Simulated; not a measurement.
# RbF3V, a composed functional: a self-consistent calculation at fixed positions

Program: an electronic-structure code (development build), plane waves with its own PAW datasets. The cell is strained, with displaced atoms. It was generated, and needn't be a real material.

## Input

Lengths are in Å, energies in eV and positions fractional. Keys for the starting density, mixing and convergence are left out.

```yaml
crystal:
  lattice:
    - [4.140719, 0.01369, -0.034176]
    - [0.01369, 4.148599, -0.005641]
    - [-0.034176, -0.005641, 4.042952]
  atoms:
    - { symbol: Rb, position: [0.990588, 0.995248, 0.993755], spin: 0.0 }
    - { symbol: F, position: [0.479111, 0.492698, 0.993714], spin: 0.0 }
    - { symbol: F, position: [0.988243, 0.519221, 0.507291], spin: 0.0 }
    - { symbol: F, position: [0.495122, 0.020257, 0.488317], spin: 0.0 }
    - { symbol: V, position: [0.503429, 0.507364, 0.493428], spin: 2.0 }
kpoints:
  mp_grid: { grid: [4, 4, 5], shift: [0, 0, 0] }
magnetization:
  spin_polarized: true
scf:
  occupations: { method: fermi_dirac }
hamiltonian:
  pseudopotentials: { kind: paw }
  xc:
    exchange: pbe
    correlation: pbe
    exx: { coeff: 0.151, omega: 0.215 }
basis:
  ecutwfc: 420
```

## Result

- Free energy: -8610.8636 eV per cell, -1722.1727 eV per atom (its zero depends on the PAW datasets)
- Energy extrapolated to zero smearing: -8610.8636 eV per cell
- Valence electrons: 43
- k-points at the start of the run: 42
- Spin: collinear
- Total spin moment of the cell: about 3.0 μB

Electrons near each atom are the smooth valence density's integral over a sphere (radii in Å: Rb 1.40, F 0.96, V 1.40). The spheres may overlap, only waves up to 11 Å⁻¹ are summed, and the values aren't ionic charges. The spin moments are the program's own, from other spheres that don't overlap.

| Atom | Electrons | Spin moment, μB |
|---|---|---|
| Rb 1 | 7.50 | 0.00 |
| F 2 | 6.78 | 0.03 |
| F 3 | 6.77 | 0.03 |
| F 4 | 6.77 | 0.03 |
| V 5 | 12.44 | 2.19 |

Long-wave Fourier components of the smooth valence density, as its integral over the cell times exp(-iG·r), in electrons:

| h k l | d, Å | Re | Im |
|---|---|---|---|
| 0 1 0 | 4.149 | -10.4 | 0.30 |
| 1 0 0 | 4.140 | -10.4 | 0.01 |
| 0 0 1 | 4.043 | -10.4 | -0.11 |
| 1 1 0 | 2.940 | 6.79 | 1.55 |
| 1 -1 0 | 2.921 | 6.97 | -1.14 |
| 1 0 -1 | 2.917 | 6.85 | -1.83 |
| 0 1 -1 | 2.899 | 6.82 | -0.11 |
| 0 1 1 | 2.891 | 6.69 | -0.84 |
| 1 0 1 | 2.869 | 6.71 | 0.03 |
| 1 1 -1 | 2.393 | 10.0 | 0.77 |
| 1 -1 -1 | 2.379 | 9.89 | 1.85 |
| 1 1 1 | 2.362 | 9.81 | 1.02 |
| 1 -1 1 | 2.357 | 9.73 | 2.11 |
| 0 2 0 | 2.074 | 20.4 | -2.12 |

This state isn't known to be the ground state.
